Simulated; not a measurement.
# HfLi2F6, a composed functional: a self-consistent calculation at fixed positions

Program: an electronic-structure code (development build), plane waves with its own PAW datasets. The cell is strained, with displaced atoms. It was generated, and needn't be a real material.

## Input

Lengths are in Å, energies in eV and positions fractional. Keys for the starting density, mixing and convergence are left out.

```yaml
crystal:
  lattice:
    - [2.522068, 4.260345, 0.010729]
    - [-2.487911, 4.240625, 0.04894]
    - [-0.035677, 0.032165, 4.600385]
  atoms:
    - { symbol: Hf, position: [0.998103, 0.995747, 0.998037] }
    - { symbol: Li, position: [0.338857, 0.339101, 0.499984] }
    - { symbol: Li, position: [0.684183, 0.655539, 0.508721] }
    - { symbol: F, position: [0.002409, 0.326869, 0.248376] }
    - { symbol: F, position: [0.6703, 0.98343, 0.2573] }
    - { symbol: F, position: [0.317217, 0.675648, 0.257651] }
    - { symbol: F, position: [0.658742, 0.337584, 0.736428] }
    - { symbol: F, position: [0.332716, 0.008265, 0.740858] }
    - { symbol: F, position: [0.992393, 0.670165, 0.738898] }
kpoints:
  mp_grid: { grid: [4, 4, 4], shift: [0.5, 0.5, 0.0] }
magnetization:
  spin_polarized: false
scf:
  occupations: { method: fermi_dirac }
  lower_state_search: "off"
hamiltonian:
  pseudopotentials: { kind: paw }
  xc: { exchange: { rpbe: 0.56, slater: 0.44 }, correlation: pbe }
basis:
  ecutwfc: 420
```

## Result

- Free energy: -20796.6953 eV per cell, -2310.7439 eV per atom (its zero depends on the PAW datasets)
- Energy extrapolated to zero smearing: -20796.6953 eV per cell
- Valence electrons: 74
- k-points at the start of the run: 32
- Spin: not polarised

Electrons near each atom are the smooth valence density's integral over a sphere (radii in Å: Hf 1.40, Li 1.40, F 0.96). The spheres may overlap, only waves up to 11 Å⁻¹ are summed, and the values aren't ionic charges.

| Atom | Electrons |
|---|---|
| Hf 1 | 24.36 |
| Li 2 | 3.68 |
| Li 3 | 3.75 |
| F 4 | 6.74 |
| F 5 | 6.74 |
| F 6 | 6.75 |
| F 7 | 6.74 |
| F 8 | 6.73 |
| F 9 | 6.75 |

Long-wave Fourier components of the smooth valence density, as its integral over the cell times exp(-iG·r), in electrons:

| h k l | d, Å | Re | Im |
|---|---|---|---|
| 0 0 1 | 4.600 | 14.7 | 0.36 |
| 1 0 0 | 4.331 | 19.0 | 0.21 |
| 0 1 0 | 4.301 | 18.7 | 1.03 |
| 1 1 0 | 4.250 | 17.6 | 1.05 |
| 0 1 1 | 3.174 | 20.6 | -0.04 |
| 1 0 -1 | 3.163 | 20.4 | 0.65 |
| 1 1 1 | 3.144 | 19.1 | 0.30 |
| 1 0 1 | 3.143 | 19.3 | -0.73 |
| 0 1 -1 | 3.110 | 19.0 | 0.59 |
| 1 1 -1 | 3.100 | 19.3 | 0.16 |
| 1 -1 0 | 2.505 | 4.94 | -1.05 |
| 2 1 0 | 2.475 | 4.35 | -0.41 |
| 1 2 0 | 2.458 | 2.45 | 0.44 |
| 0 0 2 | 2.300 | -9.91 | -1.02 |

This state isn't known to be the ground state.
